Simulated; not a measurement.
# Mn4Ge4F4, r2SCAN: a self-consistent calculation at fixed positions

Program: an electronic-structure code (development build), plane waves with its own PAW datasets. The cell is a known structure type with other elements put in, at an estimated volume. It was generated, and needn't be a real material.

## Input

Lengths are in Å, energies in eV and positions fractional. Keys for the starting density, mixing and convergence are left out.

```yaml
crystal:
  lattice:
    - [7.62310588, 0.0, 0.0]
    - [0.0, 3.81155294, 0.0]
    - [0.0, 0.0, 6.29050269]
  atoms:
    - { symbol: Mn, position: [0.375, 0.25, 0.5] }
    - { symbol: Mn, position: [0.875, 0.25, 0.5] }
    - { symbol: Mn, position: [0.125, 0.75, 0.5] }
    - { symbol: Mn, position: [0.625, 0.75, 0.5] }
    - { symbol: Ge, position: [0.125, 0.25, 0.7483] }
    - { symbol: Ge, position: [0.625, 0.25, 0.7483] }
    - { symbol: Ge, position: [0.375, 0.75, 0.2517] }
    - { symbol: Ge, position: [0.875, 0.75, 0.2517] }
    - { symbol: F, position: [0.125, 0.25, 0.1623] }
    - { symbol: F, position: [0.625, 0.25, 0.1623] }
    - { symbol: F, position: [0.375, 0.75, 0.8377] }
    - { symbol: F, position: [0.875, 0.75, 0.8377] }
kpoints:
  mp_grid: { grid: [3, 5, 3], shift: [0.0, 0.5, 0.0] }
magnetization:
  spin_polarized: true
scf:
  occupations: { method: fermi_dirac }
hamiltonian:
  pseudopotentials: { kind: paw }
  xc: r2scan
basis:
  ecutwfc: 500
```

## Result

- Free energy: -36057.9989 eV per cell, -3004.8332 eV per atom (its zero depends on the PAW datasets)
- Energy extrapolated to zero smearing: -36057.8895 eV per cell
- Valence electrons: 144
- k-points at the start of the run: 23 (the crystal's symmetry wasn't imposed)
- Spin: collinear
- Total spin moment of the cell: about 0.0 μB

Electrons near each atom are the smooth valence density's integral over a sphere (radii in Å: Mn 1.40, Ge 1.40, F 0.96). The spheres may overlap, only waves up to 11 Å⁻¹ are summed, and the values aren't ionic charges. The spin moments are the program's own, from other spheres that don't overlap.

| Atom | Electrons | Spin moment, μB |
|---|---|---|
| Mn 1 | 14.52 | -3.31 |
| Mn 2 | 14.52 | 3.31 |
| Mn 3 | 14.52 | -3.31 |
| Mn 4 | 14.52 | 3.31 |
| Ge 5 | 12.85 | 0.19 |
| Ge 6 | 12.85 | -0.19 |
| Ge 7 | 12.85 | 0.19 |
| Ge 8 | 12.85 | -0.19 |
| F 9 | 6.62 | 0.04 |
| F 10 | 6.62 | -0.04 |
| F 11 | 6.62 | 0.04 |
| F 12 | 6.62 | -0.04 |

Long-wave Fourier components of the smooth valence density, as its integral over the cell times exp(-iG·r), in electrons:

| h k l | d, Å | Re | Im |
|---|---|---|---|
| 0 0 1 | 6.290 | -40.9 | 0.00 |
| 2 0 0 | 3.812 | -0.02 | 0.00 |
| 0 1 1 | 3.260 | 20.6 | 0.00 |
| 0 1 -1 | 3.260 | -20.6 | 0.00 |
| 2 0 1 | 3.260 | 20.9 | 0.00 |
| 2 0 -1 | 3.260 | -20.7 | 0.00 |
| 0 0 2 | 3.145 | -6.63 | 0.00 |
| 2 1 0 | 2.695 | -18.1 | 0.00 |
| 2 -1 0 | 2.695 | 18.1 | 0.00 |
| 2 1 1 | 2.477 | -45.8 | 0.00 |
| 2 1 -1 | 2.477 | -45.9 | 0.00 |
| 2 -1 1 | 2.477 | 45.8 | 0.00 |
| 2 -1 -1 | 2.477 | 45.9 | 0.00 |
| 0 1 2 | 2.426 | -18.4 | 0.00 |

This state isn't known to be the ground state.
